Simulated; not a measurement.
# TaTb3, r2SCAN with spin-orbit coupling: a self-consistent calculation at fixed positions

Program: an electronic-structure code (development build), plane waves with its own PAW datasets. The cell is a known structure type with other elements put in, then strained and with its atoms displaced. It was generated, and needn't be a real material.

## Input

Lengths are in Å, energies in eV and positions fractional. Keys for the starting density, mixing and convergence are left out.

```yaml
crystal:
  lattice:
    - [4.642444, -0.063649, -0.034426]
    - [-0.063649, 4.710424, 0.124289]
    - [-0.034426, 0.124289, 4.818961]
  atoms:
    - { symbol: Ta, position: [0.991512, 0.012529, 0.000774] }
    - { symbol: Tb, position: [0.01434, 0.50258, 0.535563], spin: 6, spin_axis: [0.1895, -0.21006, 0.95915] }
    - { symbol: Tb, position: [0.517496, 0.996785, 0.486208], spin: 6, spin_axis: [0.1895, -0.21006, 0.95915] }
    - { symbol: Tb, position: [0.498269, 0.474868, 0.994417], spin: 6, spin_axis: [0.1895, -0.21006, 0.95915] }
kpoints:
  mp_grid: { grid: [4, 4, 4], shift: [0.5, 0.0, 0.5] }
magnetization:
  noncollinear: true
  spin_orbit: true
scf:
  occupations: { method: fermi_dirac, width: 0.0179 }
hamiltonian:
  pseudopotentials: { kind: paw_fr }
  xc: r2scan
basis:
  ecutwfc: 500
```

## Result

- Free energy: -39730.6261 eV per cell, -9932.6565 eV per atom (its zero depends on the PAW datasets)
- Energy extrapolated to zero smearing: -39730.6230 eV per cell
- Valence electrons: 70
- k-points at the start of the run: 64
- Spin: spinor wavefunctions
- Total spin moment of the cell: about (3.5, -3.9, 17.8) μB

Electrons near each atom are the smooth valence density's integral over a sphere (radii in Å: Ta 1.40, Tb 1.40). The spheres may overlap, only waves up to 11 Å⁻¹ are summed, and the values aren't ionic charges. The spin moments are the program's own, under a smooth weight round each atom that overlaps its neighbours', so an atom can show some of a neighbour's spin and they needn't add up to the total.

| Atom | Electrons | Spin moment (x, y, z), μB |
|---|---|---|
| Ta 1 | 10.99 | -0.01, 0.02, -0.07 |
| Tb 2 | 16.84 | 1.11, -1.23, 5.61 |
| Tb 3 | 16.83 | 1.11, -1.23, 5.60 |
| Tb 4 | 16.84 | 1.11, -1.23, 5.63 |

Long-wave Fourier components of the smooth valence density, as its integral over the cell times exp(-iG·r), in electrons:

| h k l | d, Å | Re | Im |
|---|---|---|---|
| 0 0 1 | 4.814 | -4.93 | 2.56 |
| 0 1 0 | 4.704 | -5.19 | -2.62 |
| 1 0 0 | 4.641 | -5.31 | 0.67 |
| 0 1 1 | 3.455 | -5.18 | -7.43 |
| 1 0 -1 | 3.364 | -5.21 | -3.36 |
| 1 -1 0 | 3.349 | -5.13 | 1.69 |
| 1 0 1 | 3.319 | -4.46 | 3.31 |
| 0 1 -1 | 3.280 | -5.23 | 1.28 |
| 1 1 0 | 3.261 | -5.12 | 4.23 |
| 1 -1 -1 | 2.811 | 37.9 | -1.86 |
| 1 1 1 | 2.733 | 36.7 | -1.49 |
| 1 -1 1 | 2.691 | 36.3 | -3.94 |
| 1 1 -1 | 2.667 | 36.3 | 0.64 |
| 0 0 2 | 2.407 | 32.0 | -1.82 |

This state isn't known to be the ground state. An open f shell has many self-consistent states, and a run often ends in a higher one.
